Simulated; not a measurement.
# I2O8Rb2Fe, r2SCAN: a self-consistent calculation at fixed positions

Program: an electronic-structure code (development build), plane waves with its own PAW datasets. The cell is a crystal's, with a point defect. It was generated, and needn't be a real material.

## Input

Lengths are in Å, energies in eV and positions fractional. Keys for the starting density, mixing and convergence are left out.

```yaml
crystal:
  lattice:
    - [0.110866, 5.92328, 0.102128]
    - [5.898482, 0.110866, -0.025656]
    - [3.032935, 2.904575, -6.888678]
  atoms:
    - { symbol: I, position: [0.873809, 0.624357, 0.756147] }
    - { symbol: I, position: [0.127376, 0.356289, 0.262469] }
    - { symbol: O, position: [0.259606, 0.169444, 0.410103] }
    - { symbol: O, position: [0.688077, 0.33447, 0.894114] }
    - { symbol: O, position: [0.840205, 0.414849, 0.393974] }
    - { symbol: O, position: [0.907109, 0.763548, 0.910028] }
    - { symbol: O, position: [0.751409, 0.819426, 0.607514] }
    - { symbol: O, position: [0.330143, 0.6847, 0.086112] }
    - { symbol: O, position: [0.171527, 0.581228, 0.594185] }
    - { symbol: O, position: [0.09219, 0.233101, 0.098558] }
    - { symbol: Rb, position: [0.368641, 0.101152, 0.744825] }
    - { symbol: Rb, position: [0.635025, 0.861028, 0.251455] }
    - { symbol: Fe, position: [0.942913, 0.41823, 0.558682] }
kpoints:
  mp_grid: { grid: [3, 4, 3], shift: [0.0, 0.0, 0.0] }
magnetization:
  spin_polarized: false
scf:
  occupations: { method: fermi_dirac }
  lower_state_search: "off"
hamiltonian:
  pseudopotentials: { kind: paw }
  xc: r2scan
basis:
  ecutwfc: 500
```

## Result

- Free energy: -30627.4243 eV per cell, -2355.9557 eV per atom (its zero depends on the PAW datasets)
- Energy extrapolated to zero smearing: -30627.3882 eV per cell
- Valence electrons: 116
- k-points at the start of the run: 19
- Spin: not polarised

Electrons near each atom are the smooth valence density's integral over a sphere (radii in Å: I 1.40, O 0.95, Rb 1.40, Fe 1.40). The spheres may overlap, only waves up to 11 Å⁻¹ are summed, and the values aren't ionic charges.

| Atom | Electrons |
|---|---|
| I 1 | 17.13 |
| I 2 | 16.80 |
| O 3 | 5.87 |
| O 4 | 5.73 |
| O 5 | 5.99 |
| O 6 | 5.71 |
| O 7 | 5.90 |
| O 8 | 5.53 |
| O 9 | 5.76 |
| O 10 | 5.69 |
| Rb 11 | 7.47 |
| Rb 12 | 7.46 |
| Fe 13 | 17.16 |

Long-wave Fourier components of the smooth valence density, as its integral over the cell times exp(-iG·r), in electrons:

| h k l | d, Å | Re | Im |
|---|---|---|---|
| 0 0 1 | 6.924 | -14.2 | 5.82 |
| 1 0 0 | 5.509 | 33.3 | 5.01 |
| 0 1 1 | 5.442 | -6.24 | 3.70 |
| 0 1 0 | 5.406 | -29.3 | -6.37 |
| 1 0 1 | 5.377 | -34.4 | 1.75 |
| 1 1 1 | 4.258 | 10.9 | 5.77 |
| 1 -1 0 | 4.100 | -10.8 | 1.65 |
| 1 0 -1 | 3.701 | 7.39 | -6.44 |
| 1 1 0 | 3.655 | -44.6 | -13.2 |
| 0 1 2 | 3.651 | 5.32 | 1.05 |
| 0 1 -1 | 3.618 | 26.6 | 12.1 |
| 1 1 2 | 3.599 | 24.1 | -0.93 |
| 1 0 2 | 3.582 | -5.60 | -4.93 |
| 1 -1 -1 | 3.575 | -23.3 | 4.01 |

This state isn't known to be the ground state.
